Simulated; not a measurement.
# Cs4P6, r2SCAN: a self-consistent calculation at fixed positions

Program: an electronic-structure code (development build), plane waves with its own PAW datasets. The cell is a slab in vacuum. It was generated, and needn't be a real material.

## Input

Lengths are in Å, energies in eV and positions fractional. Keys for the starting density, mixing and convergence are left out.

```yaml
crystal:
  lattice:
    - [8.664441, 0.0, 0.0]
    - [-2.108104, -6.519144, 0.0]
    - [0.0, 0.0, 15.24358]
  atoms:
    - { symbol: Cs, position: [0.256103, 0.635056, 0.304592] }
    - { symbol: Cs, position: [0.442663, 0.18033, 0.088213] }
    - { symbol: P, position: [0.684586, 0.013106, 0.267685] }
    - { symbol: P, position: [0.901666, 0.118617, 0.321747] }
    - { symbol: P, position: [0.033985, 0.787449, 0.177296] }
    - { symbol: P, position: [0.765176, 0.682506, 0.111322] }
    - { symbol: P, position: [0.592593, 0.769964, 0.156069] }
    - { symbol: P, position: [0.080855, 0.00909, 0.276123] }
    - { symbol: Cs, position: [0.723728, 0.532455, 0.328907] }
    - { symbol: Cs, position: [0.929061, 0.256959, 0.087788] }
kpoints:
  mp_grid: { grid: [3, 3, 1], shift: [0.0, 0.5, 0.0] }
magnetization:
  spin_polarized: false
scf:
  occupations: { method: fermi_dirac, width: 0.0232 }
  lower_state_search: "off"
hamiltonian:
  pseudopotentials: { kind: paw }
  xc: r2scan
basis:
  ecutwfc: 500
```

## Result

- Free energy: -27301.8579 eV per cell, -2730.1858 eV per atom (its zero depends on the PAW datasets)
- Energy extrapolated to zero smearing: -27301.8579 eV per cell
- Valence electrons: 66
- k-points at the start of the run: 5
- Spin: not polarised

Electrons near each atom are the smooth valence density's integral over a sphere (radii in Å: Cs 1.40, P 1.39). The spheres may overlap, only waves up to 11 Å⁻¹ are summed, and the values aren't ionic charges.

| Atom | Electrons |
|---|---|
| Cs 1 | 6.70 |
| Cs 2 | 6.68 |
| P 3 | 4.79 |
| P 4 | 5.03 |
| P 5 | 4.61 |
| P 6 | 4.86 |
| P 7 | 4.91 |
| P 8 | 4.91 |
| Cs 9 | 6.70 |
| Cs 10 | 6.68 |

Long-wave Fourier components of the smooth valence density, as its integral over the cell times exp(-iG·r), in electrons:

| h k l | d, Å | Re | Im |
|---|---|---|---|
| 0 0 1 | 15.244 | 12.7 | -50.2 |
| 1 0 0 | 8.244 | 5.14 | 11.1 |
| 0 0 2 | 7.622 | -18.0 | -8.45 |
| 1 0 1 | 7.252 | 6.44 | -2.10 |
| 1 0 -1 | 7.252 | -9.09 | 7.37 |
| 0 1 0 | 6.519 | 2.57 | 2.22 |
| 1 -1 0 | 6.109 | 1.80 | 0.83 |
| 0 1 1 | 5.994 | 8.78 | -6.91 |
| 0 1 -1 | 5.994 | -1.79 | -2.37 |
| 1 -1 1 | 5.671 | 2.14 | -4.04 |
| 1 -1 -1 | 5.671 | -1.34 | -0.74 |
| 1 0 2 | 5.596 | -1.42 | 1.23 |
| 1 0 -2 | 5.596 | -6.08 | -2.80 |
| 0 0 3 | 5.081 | 7.52 | -4.13 |

This state isn't known to be the ground state.
